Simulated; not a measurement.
# Sn2P2, PBE: a self-consistent calculation at fixed positions

Program: an electronic-structure code (development build), plane waves with its own PAW datasets. The cell is strained, with displaced atoms. It was generated, and needn't be a real material.

## Input

Lengths are in Å, energies in eV and positions fractional. Keys for the starting density, mixing and convergence are left out.

```yaml
crystal:
  lattice:
    - [-1.943759, 5.478088, 2.856935]
    - [4.009636, 0.032932, 0.014984]
    - [2.009623, 1.84018, -2.841895]
  atoms:
    - { symbol: Sn, position: [0.003276, 0.995085, 0.013602] }
    - { symbol: Sn, position: [0.507911, 0.03776, 0.464972] }
    - { symbol: P, position: [0.19548, 0.386063, 0.348618] }
    - { symbol: P, position: [0.69455, 0.46205, 0.822808] }
kpoints:
  mp_grid: { grid: [3, 6, 5], shift: [0.5, 0.0, 0.0] }
magnetization:
  spin_polarized: false
scf:
  occupations: { method: fermi_dirac }
  lower_state_search: "off"
hamiltonian:
  pseudopotentials: { kind: paw }
  xc: pbe
basis:
  ecutwfc: 420
```

## Result

- Free energy: -13559.1491 eV per cell, -3389.7873 eV per atom (its zero depends on the PAW datasets)
- Energy extrapolated to zero smearing: -13559.1235 eV per cell
- Valence electrons: 38
- k-points at the start of the run: 46
- Spin: not polarised

Electrons near each atom are the smooth valence density's integral over a sphere (radii in Å: Sn 1.40, P 1.39). The spheres may overlap, only waves up to 11 Å⁻¹ are summed, and the values aren't ionic charges.

| Atom | Electrons |
|---|---|
| Sn 1 | 12.32 |
| Sn 2 | 12.36 |
| P 3 | 4.61 |
| P 4 | 4.62 |

Long-wave Fourier components of the smooth valence density, as its integral over the cell times exp(-iG·r), in electrons:

| h k l | d, Å | Re | Im |
|---|---|---|---|
| 1 0 0 | 6.171 | -0.01 | 0.34 |
| 0 1 1 | 3.374 | -0.72 | -0.28 |
| 0 0 1 | 3.370 | -0.12 | -2.51 |
| 1 -1 0 | 3.343 | 1.20 | -2.26 |
| 0 1 0 | 3.292 | 13.5 | -3.70 |
| 1 -1 -1 | 3.268 | 13.5 | -1.64 |
| 2 0 0 | 3.086 | 13.7 | -3.54 |
| 1 0 1 | 3.074 | 12.7 | 1.26 |
| 1 0 -1 | 2.853 | 17.3 | 0.98 |
| 1 1 1 | 2.726 | 17.6 | -0.26 |
| 2 -1 0 | 2.680 | 17.1 | 1.04 |
| 1 1 0 | 2.604 | -0.10 | 1.67 |
| 2 -1 -1 | 2.566 | 0.30 | 0.95 |
| 2 0 1 | 2.383 | 0.15 | -1.58 |

This state isn't known to be the ground state.
